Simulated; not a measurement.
# MoS2, r2SCAN: a self-consistent calculation at fixed positions

Program: an electronic-structure code (development build), plane waves with its own PAW datasets. The cell matches entry 1535540 of the Crystallography Open Database, at 0.970 times its volume per atom.

## Input

Lengths are in Å, energies in eV and positions fractional. Keys for the starting density, mixing and convergence are left out.

```yaml
crystal:
  lattice:
    - [1.564245, 0.90311388, 6.04907403]
    - [-1.564245, 0.90311388, 6.04907403]
    - [0.0, -1.80623767, 6.04907403]
  atoms:
    - { symbol: Mo, position: [0.0, 0.0, 0.0] }
    - { symbol: S, position: [0.25, 0.25, 0.25] }
    - { symbol: S, position: [0.417, 0.417, 0.417] }
kpoints:
  mp_grid: { grid: [7, 7, 7], shift: [0.0, 0.0, 0.0] }
magnetization:
  spin_polarized: false
scf:
  occupations: { method: fermi_dirac }
  lower_state_search: "off"
hamiltonian:
  pseudopotentials: { kind: paw }
  xc: r2scan
basis:
  ecutwfc: 500
```

## Result

- Free energy: -6782.0415 eV per cell, -2260.6805 eV per atom (its zero depends on the PAW datasets)
- Energy extrapolated to zero smearing: -6782.0413 eV per cell
- Valence electrons: 26
- k-points at the start of the run: 44
- Spin: not polarised

Electrons near each atom are the smooth valence density's integral over a sphere (radii in Å: Mo 1.40, S 1.32). The spheres may overlap, only waves up to 11 Å⁻¹ are summed, and the values aren't ionic charges.

| Atom | Electrons |
|---|---|
| Mo 1 | 13.13 |
| S 2 | 5.60 |
| S 3 | 5.59 |

Long-wave Fourier components of the smooth valence density, as its integral over the cell times exp(-iG·r), in electrons:

| h k l | d, Å | Re | Im |
|---|---|---|---|
| 1 1 1 | 6.049 | 11.8 | 0.00 |
| 2 2 2 | 3.025 | 2.53 | 0.03 |
| 0 0 1 | 2.680 | 4.95 | -3.19 |
| 0 1 0 | 2.680 | 4.95 | -3.19 |
| 1 0 0 | 2.680 | 4.95 | -3.19 |
| 1 1 0 | 2.596 | 5.53 | 1.71 |
| 0 1 1 | 2.596 | 5.53 | 1.71 |
| 1 0 1 | 2.596 | 5.53 | 1.71 |
| 1 1 2 | 2.326 | 6.27 | 1.26 |
| 1 2 1 | 2.326 | 6.27 | 1.26 |
| 2 1 1 | 2.326 | 6.27 | 1.26 |
| 2 2 1 | 2.171 | 5.93 | -1.73 |
| 1 2 2 | 2.171 | 5.93 | -1.73 |
| 2 1 2 | 2.171 | 5.93 | -1.73 |

This state isn't known to be the ground state.
